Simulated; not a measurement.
# K2H2DyAg2Tl, r2SCAN +U: a self-consistent calculation at fixed positions

Program: an electronic-structure code (development build), plane waves with its own PAW datasets. The cell is a stack of two films. It was generated, and needn't be a real material.

## Input

Lengths are in Å, energies in eV and positions fractional. Keys for the starting density, mixing and convergence are left out.

```yaml
crystal:
  lattice:
    - [4.565787, 0.001825, -9.0e-05]
    - [2.284474, 3.94425, -0.019013]
    - [-0.000227, -0.055428, 11.502002]
  atoms:
    - { symbol: K, position: [0.319701, 0.131469, 0.158062], spin: 0.0 }
    - { symbol: K, position: [0.711863, 0.429778, 0.411691], spin: 0.0 }
    - { symbol: H, position: [0.710111, 0.51901, 0.059639], spin: 0.0 }
    - { symbol: H, position: [0.132991, 0.769497, 0.277299], spin: 0.0 }
    - { symbol: Dy, position: [0.014321, 0.961917, 0.777357], spin: 5.0 }
    - { symbol: Ag, position: [0.305882, 0.343363, 0.926246], spin: 0.0 }
    - { symbol: Ag, position: [0.626172, 0.598223, 0.664158], spin: 0.0 }
    - { symbol: Tl, position: [0.232479, 0.303583, 0.57911], spin: 0.0 }
kpoints:
  mp_grid: { grid: [5, 5, 2], shift: [0.5, 0.5, 0.0] }
magnetization:
  spin_polarized: true
scf:
  occupations: { method: fermi_dirac }
hamiltonian:
  pseudopotentials: { kind: paw }
  xc: r2scan
  hubbard:
    projectors: all-electron-ortho-atomic
    sites: [{ species: Dy, l: f, u_eff: 5.32 }]
basis:
  ecutwfc: 500
```

## Result

- Free energy: -40399.0381 eV per cell, -5049.8798 eV per atom (its zero depends on the PAW datasets)
- Energy extrapolated to zero smearing: -40398.9870 eV per cell
- Valence electrons: 91
- k-points at the start of the run: 26
- Spin: collinear
- Total spin moment of the cell: about 5.9 μB

Electrons near each atom are the smooth valence density's integral over a sphere (radii in Å: K 1.40, H 0.66, Dy 1.40, Ag 1.40, Tl 1.40). The spheres may overlap, only waves up to 11 Å⁻¹ are summed, and the values aren't ionic charges. The spin moments are the program's own, from other spheres that don't overlap.

| Atom | Electrons | Spin moment, μB |
|---|---|---|
| K 1 | 7.85 | 0.00 |
| K 2 | 7.90 | 0.01 |
| H 3 | 0.55 | -0.01 |
| H 4 | 0.59 | 0.01 |
| Dy 5 | 17.63 | 5.17 |
| Ag 6 | 17.99 | 0.01 |
| Ag 7 | 18.31 | 0.02 |
| Tl 8 | 11.45 | 0.05 |

Eigenvalues of the Hubbard occupation matrices (spin up; spin down):

- Dy 5 4f: 1.00 1.00 1.00 1.00 1.00 1.00 1.00; 0.00 0.00 0.00 0.01 0.01 1.00 1.00

Long-wave Fourier components of the smooth valence density, as its integral over the cell times exp(-iG·r), in electrons:

| h k l | d, Å | Re | Im |
|---|---|---|---|
| 0 0 1 | 11.502 | -2.40 | 35.8 |
| 0 0 2 | 5.751 | -7.98 | -5.21 |
| 1 1 0 | 3.953 | -1.57 | -5.51 |
| 1 0 0 | 3.950 | -3.58 | -13.0 |
| 0 1 0 | 3.943 | -11.3 | -14.7 |
| 0 0 3 | 3.834 | 4.79 | 4.11 |
| 1 1 -1 | 3.744 | -5.95 | 8.45 |
| 1 0 1 | 3.741 | 2.44 | -11.4 |
| 0 1 -1 | 3.741 | 14.8 | -6.02 |
| 1 1 1 | 3.733 | -5.27 | 28.4 |
| 1 0 -1 | 3.730 | 1.13 | -22.8 |
| 0 1 1 | 3.719 | 4.33 | -9.54 |
| 0 1 -2 | 3.267 | -24.0 | -20.2 |
| 1 1 -2 | 3.265 | -1.01 | -0.69 |

This state isn't known to be the ground state. An open f shell has many self-consistent states, and a run often ends in a higher one.
